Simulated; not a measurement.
# Cu2S4ZnSn, r2SCAN: a self-consistent calculation at fixed positions

Program: an electronic-structure code (development build), plane waves with its own PAW datasets. The cell is a crystal's, with a point defect. It was generated, and needn't be a real material.

## Input

Lengths are in Å, energies in eV and positions fractional. Keys for the starting density, mixing and convergence are left out.

```yaml
crystal:
  lattice:
    - [-0.095495, 5.348481, 0.096484]
    - [5.235446, -0.095495, 0.045694]
    - [2.524361, 2.530176, -5.349149]
  atoms:
    - { symbol: Cu, position: [0.029401, 0.001581, 0.989021] }
    - { symbol: S, position: [0.770575, 0.262728, 0.477054] }
    - { symbol: Zn, position: [0.281179, 0.76948, 0.479589] }
    - { symbol: Sn, position: [0.482823, 0.480839, 0.03083] }
    - { symbol: S, position: [0.375534, 0.873509, 0.745863] }
    - { symbol: Cu, position: [0.118221, 0.090863, 0.237432] }
    - { symbol: S, position: [0.900345, 0.365217, 0.751994] }
    - { symbol: S, position: [0.628695, 0.590149, 0.26998] }
kpoints:
  mp_grid: { grid: [4, 4, 4], shift: [0.5, 0.0, 0.0] }
magnetization:
  spin_polarized: false
scf:
  occupations: { method: methfessel_paxton, width: 0.0196 }
  lower_state_search: "off"
hamiltonian:
  pseudopotentials: { kind: paw }
  xc: r2scan
basis:
  ecutwfc: 500
```

## Result

- Free energy: -26246.9767 eV per cell, -3280.8721 eV per atom (its zero depends on the PAW datasets)
- Energy extrapolated to zero smearing: -26246.9768 eV per cell
- Valence electrons: 88
- k-points at the start of the run: 32
- Spin: not polarised

Electrons near each atom are the smooth valence density's integral over a sphere (radii in Å: Cu 1.40, S 1.32, Zn 1.40, Sn 1.40). The spheres may overlap, only waves up to 11 Å⁻¹ are summed, and the values aren't ionic charges.

| Atom | Electrons |
|---|---|
| Cu 1 | 18.95 |
| S 2 | 5.44 |
| Zn 3 | 11.58 |
| Sn 4 | 12.55 |
| S 5 | 5.51 |
| Cu 6 | 19.07 |
| S 7 | 5.41 |
| S 8 | 5.71 |

Long-wave Fourier components of the smooth valence density, as its integral over the cell times exp(-iG·r), in electrons:

| h k l | d, Å | Re | Im |
|---|---|---|---|
| 0 0 1 | 5.417 | 14.3 | -15.6 |
| 1 0 0 | 4.863 | 14.4 | -19.1 |
| 0 1 0 | 4.745 | 17.9 | -2.66 |
| 1 0 1 | 4.725 | 0.32 | -5.41 |
| 0 1 1 | 4.678 | 0.61 | -15.8 |
| 1 -1 0 | 3.809 | 24.4 | -4.84 |
| 1 1 1 | 3.672 | 1.09 | -5.33 |
| 1 -1 -1 | 3.134 | 38.5 | 18.4 |
| 1 -1 1 | 3.097 | 31.1 | -25.3 |
| 1 1 0 | 3.094 | 37.3 | -26.6 |
| 1 0 -1 | 3.044 | 17.3 | 7.10 |
| 0 1 -1 | 2.998 | 12.9 | -0.30 |
| 1 1 2 | 2.988 | 27.8 | 18.7 |
| 0 1 2 | 2.947 | -5.47 | 13.7 |

This state isn't known to be the ground state.
